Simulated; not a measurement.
# P2Cl2Ba4, r2SCAN: a self-consistent calculation at fixed positions

Program: an electronic-structure code (development build), plane waves with its own PAW datasets. The cell is strained, with displaced atoms. It was generated, and needn't be a real material.

## Input

Lengths are in Å, energies in eV and positions fractional. Keys for the starting density, mixing and convergence are left out.

```yaml
crystal:
  lattice:
    - [6.759338, 3.916441, -0.063076]
    - [-2.210985, 3.843474, 0.012159]
    - [-2.29354, 1.256442, 7.427206]
  atoms:
    - { symbol: P, position: [0.256289, 0.276107, 0.484619] }
    - { symbol: P, position: [0.74636, 0.728046, 0.502294] }
    - { symbol: Cl, position: [0.005567, 0.977836, 0.008921] }
    - { symbol: Cl, position: [0.507998, 0.50348, 0.020252] }
    - { symbol: Ba, position: [0.143709, 0.639112, 0.7321] }
    - { symbol: Ba, position: [0.628854, 0.142327, 0.730512] }
    - { symbol: Ba, position: [0.382886, 0.888047, 0.263675] }
    - { symbol: Ba, position: [0.886308, 0.34488, 0.270406] }
kpoints:
  mp_grid: { grid: [3, 4, 3], shift: [0.5, 0.0, 0.5] }
magnetization:
  spin_polarized: false
scf:
  occupations: { method: fermi_dirac }
  lower_state_search: "off"
hamiltonian:
  pseudopotentials: { kind: paw }
  xc: r2scan
basis:
  ecutwfc: 500
```

## Result

- Free energy: -27558.4385 eV per cell, -3444.8048 eV per atom (its zero depends on the PAW datasets)
- Energy extrapolated to zero smearing: -27558.4371 eV per cell
- Valence electrons: 64
- k-points at the start of the run: 19
- Spin: not polarised

Electrons near each atom are the smooth valence density's integral over a sphere (radii in Å: P 1.39, Cl 1.28, Ba 1.40). The spheres may overlap, only waves up to 11 Å⁻¹ are summed, and the values aren't ionic charges.

| Atom | Electrons |
|---|---|
| P 1 | 4.56 |
| P 2 | 4.53 |
| Cl 3 | 6.26 |
| Cl 4 | 6.27 |
| Ba 5 | 7.38 |
| Ba 6 | 7.40 |
| Ba 7 | 7.42 |
| Ba 8 | 7.40 |

Long-wave Fourier components of the smooth valence density, as its integral over the cell times exp(-iG·r), in electrons:

| h k l | d, Å | Re | Im |
|---|---|---|---|
| 1 0 0 | 7.672 | -0.75 | -0.51 |
| 0 0 1 | 7.410 | -0.35 | -1.58 |
| 1 0 -1 | 5.916 | 0.35 | 0.01 |
| 1 0 1 | 4.889 | 0.00 | -0.20 |
| 0 1 1 | 4.254 | -0.21 | 0.33 |
| 0 1 0 | 4.242 | -0.02 | -0.24 |
| 2 0 0 | 3.836 | 3.25 | -0.63 |
| 1 1 0 | 3.806 | 5.11 | 0.17 |
| 1 -1 -1 | 3.802 | 4.24 | 0.13 |
| 0 0 2 | 3.705 | -4.19 | -1.42 |
| 2 0 -1 | 3.703 | -4.01 | 2.30 |
| 1 1 1 | 3.644 | -4.22 | 0.97 |
| 1 -1 0 | 3.624 | -4.13 | -0.09 |
| 1 0 -2 | 3.614 | -0.10 | -0.53 |

This state isn't known to be the ground state.
